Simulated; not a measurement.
# TiPt3, a composed functional: a self-consistent calculation at fixed positions

Program: an electronic-structure code (development build), plane waves with its own PAW datasets. The cell is a known structure type with other elements put in, at an estimated volume. It was generated, and needn't be a real material.

## Input

Lengths are in Å, energies in eV and positions fractional. Keys for the starting density, mixing and convergence are left out.

```yaml
crystal:
  lattice:
    - [3.856753, 0.0, 0.0]
    - [0.0, 3.856753, 0.0]
    - [0.0, 0.0, 3.856753]
  atoms:
    - { symbol: Ti, position: [0.0, 0.0, 0.0] }
    - { symbol: Pt, position: [0.0, 0.5, 0.5] }
    - { symbol: Pt, position: [0.5, 0.0, 0.5] }
    - { symbol: Pt, position: [0.5, 0.5, 0.0] }
kpoints:
  mp_grid: { grid: [3, 3, 3], shift: [0, 0, 0] }
magnetization:
  spin_polarized: false
scf:
  occupations: { method: fermi_dirac, width: 0.0348 }
hamiltonian:
  pseudopotentials: { kind: paw }
  xc: { exchange: pbesol, correlation: pbesol, exx: { coeff: 0.091 } }
basis:
  ecutwfc: 420
```

## Result

The hybrid ran on the mesh above. Its free energy and density were then corrected to a 5×5×5 mesh, by adding the change that a PBEsol run showed between the two meshes.

- Free energy: -39672.9868 eV per cell, -9918.2467 eV per atom (its zero depends on the PAW datasets)
- Valence electrons: 66
- k-points at the start of the run: 4
- Spin: not polarised

Electrons near each atom are the smooth valence density's integral over a sphere (radii in Å: Ti 1.40, Pt 1.40). The spheres may overlap, only waves up to 11 Å⁻¹ are summed, and the values aren't ionic charges.

| Atom | Electrons |
|---|---|
| Ti 1 | 11.11 |
| Pt 2 | 17.30 |
| Pt 3 | 17.30 |
| Pt 4 | 17.30 |

Long-wave Fourier components of the smooth valence density, as its integral over the cell times exp(-iG·r), in electrons:

| h k l | d, Å | Re | Im |
|---|---|---|---|
| 0 0 1 | 3.857 | -4.54 | 0.00 |
| 0 1 0 | 3.857 | -4.54 | 0.00 |
| 1 0 0 | 3.857 | -4.54 | 0.00 |
| 0 1 1 | 2.727 | -3.23 | 0.00 |
| 0 1 -1 | 2.727 | -3.23 | 0.00 |
| 1 0 1 | 2.727 | -3.23 | 0.00 |
| 1 0 -1 | 2.727 | -3.23 | 0.00 |
| 1 1 0 | 2.727 | -3.23 | 0.00 |
| 1 -1 0 | 2.727 | -3.23 | 0.00 |
| 1 1 1 | 2.227 | 28.1 | 0.00 |
| 1 1 -1 | 2.227 | 28.1 | 0.00 |
| 1 -1 1 | 2.227 | 28.1 | 0.00 |
| 1 -1 -1 | 2.227 | 28.1 | 0.00 |
| 0 0 2 | 1.928 | 22.3 | 0.00 |

This state isn't known to be the ground state.
